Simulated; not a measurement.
# CaF6Pb, PBE: a self-consistent calculation at fixed positions

Program: an electronic-structure code (development build), plane waves with its own PAW datasets. The cell is a known structure type with other elements put in, then strained and with its atoms displaced. It was generated, and needn't be a real material.

## Input

Lengths are in Å, energies in eV and positions fractional. Keys for the starting density, mixing and convergence are left out.

```yaml
crystal:
  lattice:
    - [2.751009, 4.905413, -0.056727]
    - [-2.739033, 4.898498, 0.05302]
    - [-2.845865, 1.628519, 5.332195]
  atoms:
    - { symbol: Ca, position: [0.520839, 0.032805, 0.514847] }
    - { symbol: F, position: [0.205626, 0.936597, 0.76751] }
    - { symbol: F, position: [0.86593, 0.478046, 0.795005] }
    - { symbol: F, position: [0.635475, 0.135741, 0.762864] }
    - { symbol: F, position: [0.772229, 0.153879, 0.1865] }
    - { symbol: F, position: [0.080935, 0.592757, 0.177857] }
    - { symbol: F, position: [0.377998, 0.922872, 0.205952] }
    - { symbol: Pb, position: [0.996777, 0.045158, 0.966248] }
kpoints:
  mp_grid: { grid: [4, 5, 4], shift: [0.5, 0.0, 0.0] }
magnetization:
  spin_polarized: false
scf:
  occupations: { method: fermi_dirac, width: 0.1294 }
  lower_state_search: "off"
hamiltonian:
  pseudopotentials: { kind: paw }
  xc: pbe
basis:
  ecutwfc: 420
```

## Result

- Free energy: -18575.6939 eV per cell, -2321.9617 eV per atom (its zero depends on the PAW datasets)
- Energy extrapolated to zero smearing: -18575.6939 eV per cell
- Valence electrons: 66
- k-points at the start of the run: 40
- Spin: not polarised

Electrons near each atom are the smooth valence density's integral over a sphere (radii in Å: Ca 1.40, F 0.96, Pb 1.40). The spheres may overlap, only waves up to 11 Å⁻¹ are summed, and the values aren't ionic charges.

| Atom | Electrons |
|---|---|
| Ca 1 | 8.42 |
| F 2 | 6.84 |
| F 3 | 6.84 |
| F 4 | 6.75 |
| F 5 | 6.74 |
| F 6 | 6.71 |
| F 7 | 6.67 |
| Pb 8 | 13.08 |

Long-wave Fourier components of the smooth valence density, as its integral over the cell times exp(-iG·r), in electrons:

| h k l | d, Å | Re | Im |
|---|---|---|---|
| 0 0 1 | 5.275 | 13.2 | 3.91 |
| 1 1 0 | 4.683 | 4.88 | -1.69 |
| 0 1 1 | 4.622 | 7.34 | 1.32 |
| 1 0 0 | 4.544 | 6.38 | 3.36 |
| 1 1 1 | 4.166 | 21.0 | -2.21 |
| 1 0 -1 | 4.164 | 23.1 | -1.35 |
| 0 1 0 | 4.033 | 23.0 | -5.88 |
| 0 1 2 | 3.101 | 6.35 | -1.81 |
| 1 1 -1 | 3.080 | 7.31 | -5.10 |
| 1 0 1 | 3.000 | 11.0 | 1.41 |
| 2 1 0 | 2.811 | 1.58 | -1.40 |
| 1 2 1 | 2.805 | -2.97 | -2.24 |
| 1 -1 -1 | 2.743 | -4.72 | -2.60 |
| 1 0 -2 | 2.684 | 1.67 | -3.65 |

This state isn't known to be the ground state.
